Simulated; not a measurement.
# SrSnHP, PBE: a self-consistent calculation at fixed positions

Program: an electronic-structure code (development build), plane waves with its own PAW datasets. The cell is a known structure type with other elements put in, then strained and with its atoms displaced. It was generated, and needn't be a real material.

## Input

Lengths are in Å, energies in eV and positions fractional. Keys for the starting density, mixing and convergence are left out.

```yaml
crystal:
  lattice:
    - [4.430543, 0.008385, -0.034642]
    - [-2.20801, 3.839257, 0.005596]
    - [-0.040116, -0.015679, 5.171316]
  atoms:
    - { symbol: Sr, position: [0.949131, 0.981317, 0.992132] }
    - { symbol: Sn, position: [0.313726, 0.705746, 0.420337] }
    - { symbol: H, position: [0.647217, 0.34291, 0.975092] }
    - { symbol: P, position: [0.635243, 0.288698, 0.600008] }
kpoints:
  mp_grid: { grid: [5, 5, 4], shift: [0.0, 0.5, 0.5] }
magnetization:
  spin_polarized: false
scf:
  occupations: { method: fermi_dirac }
  lower_state_search: "off"
hamiltonian:
  pseudopotentials: { kind: paw }
  xc: pbe
basis:
  ecutwfc: 420
```

## Result

- Free energy: -10340.3199 eV per cell, -2585.0800 eV per atom (its zero depends on the PAW datasets)
- Energy extrapolated to zero smearing: -10340.2912 eV per cell
- Valence electrons: 30
- k-points at the start of the run: 50
- Spin: not polarised

Electrons near each atom are the smooth valence density's integral over a sphere (radii in Å: Sr 1.40, Sn 1.40, H 0.66, P 1.39). The spheres may overlap, only waves up to 11 Å⁻¹ are summed, and the values aren't ionic charges.

| Atom | Electrons |
|---|---|
| Sr 1 | 8.04 |
| Sn 2 | 12.31 |
| H 3 | 0.60 |
| P 4 | 4.42 |

Long-wave Fourier components of the smooth valence density, as its integral over the cell times exp(-iG·r), in electrons:

| h k l | d, Å | Re | Im |
|---|---|---|---|
| 0 0 1 | 5.171 | -4.72 | -2.87 |
| 1 0 0 | 3.845 | -0.51 | -4.48 |
| 0 1 0 | 3.843 | 2.07 | 6.81 |
| 1 -1 0 | 3.832 | -3.67 | 4.36 |
| 1 0 -1 | 3.110 | 12.7 | 6.65 |
| 1 -1 -1 | 3.094 | 7.53 | -5.77 |
| 0 1 -1 | 3.094 | 1.70 | -6.64 |
| 0 1 1 | 3.076 | 11.6 | -4.50 |
| 1 -1 1 | 3.063 | 14.3 | -0.34 |
| 1 0 1 | 3.061 | 3.22 | 8.65 |
| 0 0 2 | 2.585 | 8.48 | 5.25 |
| 1 1 0 | 2.222 | 9.64 | 0.83 |
| 2 -1 0 | 2.215 | 8.83 | 4.48 |
| 1 -2 0 | 2.214 | 8.78 | 3.58 |

This state isn't known to be the ground state.
